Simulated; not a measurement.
# KNi2In9, a composed functional +U: a self-consistent calculation at fixed positions

Program: an electronic-structure code (development build), plane waves with its own PAW datasets. The cell is disordered. It was generated, and needn't be a real material.

## Input

Lengths are in Å, energies in eV and positions fractional. Keys for the starting density, mixing and convergence are left out.

```yaml
crystal:
  lattice:
    - [7.161974, 1.067759, 1.147755]
    - [1.445704, 7.353993, -0.986569]
    - [0.851778, 0.438472, 6.458295]
  atoms:
    - { symbol: K, position: [0.215779, 0.870249, 0.07586] }
    - { symbol: Ni, position: [0.812179, 0.082997, 0.493066] }
    - { symbol: Ni, position: [0.7153, 0.775638, 0.360195] }
    - { symbol: In, position: [0.978876, 0.375971, 0.535728] }
    - { symbol: In, position: [0.074822, 0.483092, 0.091316] }
    - { symbol: In, position: [0.396237, 0.132628, 0.507795] }
    - { symbol: In, position: [0.49245, 0.395421, 0.783215] }
    - { symbol: In, position: [0.815251, 0.244448, 0.104288] }
    - { symbol: In, position: [0.384064, 0.483874, 0.30564] }
    - { symbol: In, position: [0.622203, 0.01626, 0.918665] }
    - { symbol: In, position: [0.063461, 0.783954, 0.649172] }
    - { symbol: In, position: [0.707922, 0.613299, 0.954054] }
kpoints:
  mp_grid: { grid: [3, 3, 3], shift: [0.5, 0.5, 0.0] }
magnetization:
  spin_polarized: false
scf:
  occupations: { method: fermi_dirac }
  lower_state_search: "off"
hamiltonian:
  pseudopotentials: { kind: paw }
  xc: { exchange: r2scan, correlation: pbesol }
  hubbard:
    projectors: all-electron-ortho-atomic
    sites: [{ species: Ni, l: d, u_eff: 4.27 }]
basis:
  ecutwfc: 500
```

## Result

- Free energy: -63825.3633 eV per cell, -5318.7803 eV per atom (its zero depends on the PAW datasets)
- Energy extrapolated to zero smearing: -63825.2684 eV per cell
- Valence electrons: 162
- k-points at the start of the run: 14
- Spin: not polarised

Electrons near each atom are the smooth valence density's integral over a sphere (radii in Å: K 1.40, Ni 1.38, In 1.40). The spheres may overlap, only waves up to 11 Å⁻¹ are summed, and the values aren't ionic charges.

| Atom | Electrons |
|---|---|
| K 1 | 7.89 |
| Ni 2 | 17.39 |
| Ni 3 | 17.19 |
| In 4 | 11.36 |
| In 5 | 11.45 |
| In 6 | 11.36 |
| In 7 | 11.42 |
| In 8 | 11.43 |
| In 9 | 11.46 |
| In 10 | 11.41 |
| In 11 | 11.33 |
| In 12 | 11.48 |

Eigenvalues of the Hubbard occupation matrices (for one spin):

- Ni 2 3d: 0.86 0.90 0.93 0.94 0.96
- Ni 3 3d: 0.81 0.92 0.95 0.95 0.96

Long-wave Fourier components of the smooth valence density, as its integral over the cell times exp(-iG·r), in electrons:

| h k l | d, Å | Re | Im |
|---|---|---|---|
| 0 1 0 | 7.119 | -4.10 | -5.96 |
| 1 0 0 | 6.609 | 0.81 | 31.0 |
| 0 0 1 | 6.181 | -12.3 | -8.91 |
| 1 1 0 | 5.932 | -4.44 | 21.4 |
| 1 0 1 | 5.471 | -4.06 | -5.35 |
| 0 1 -1 | 5.034 | -22.7 | 1.15 |
| 1 1 1 | 4.695 | -3.63 | -6.30 |
| 0 1 1 | 4.371 | -12.0 | 11.2 |
| 1 -1 0 | 4.195 | -1.98 | 13.0 |
| 1 -1 1 | 4.052 | 9.19 | -13.7 |
| 1 1 -1 | 3.958 | 10.6 | -21.3 |
| 1 0 -1 | 3.931 | -11.1 | -0.10 |
| 1 2 0 | 3.691 | 8.80 | -3.97 |
| 0 2 0 | 3.560 | 4.69 | 2.25 |

This state isn't known to be the ground state.
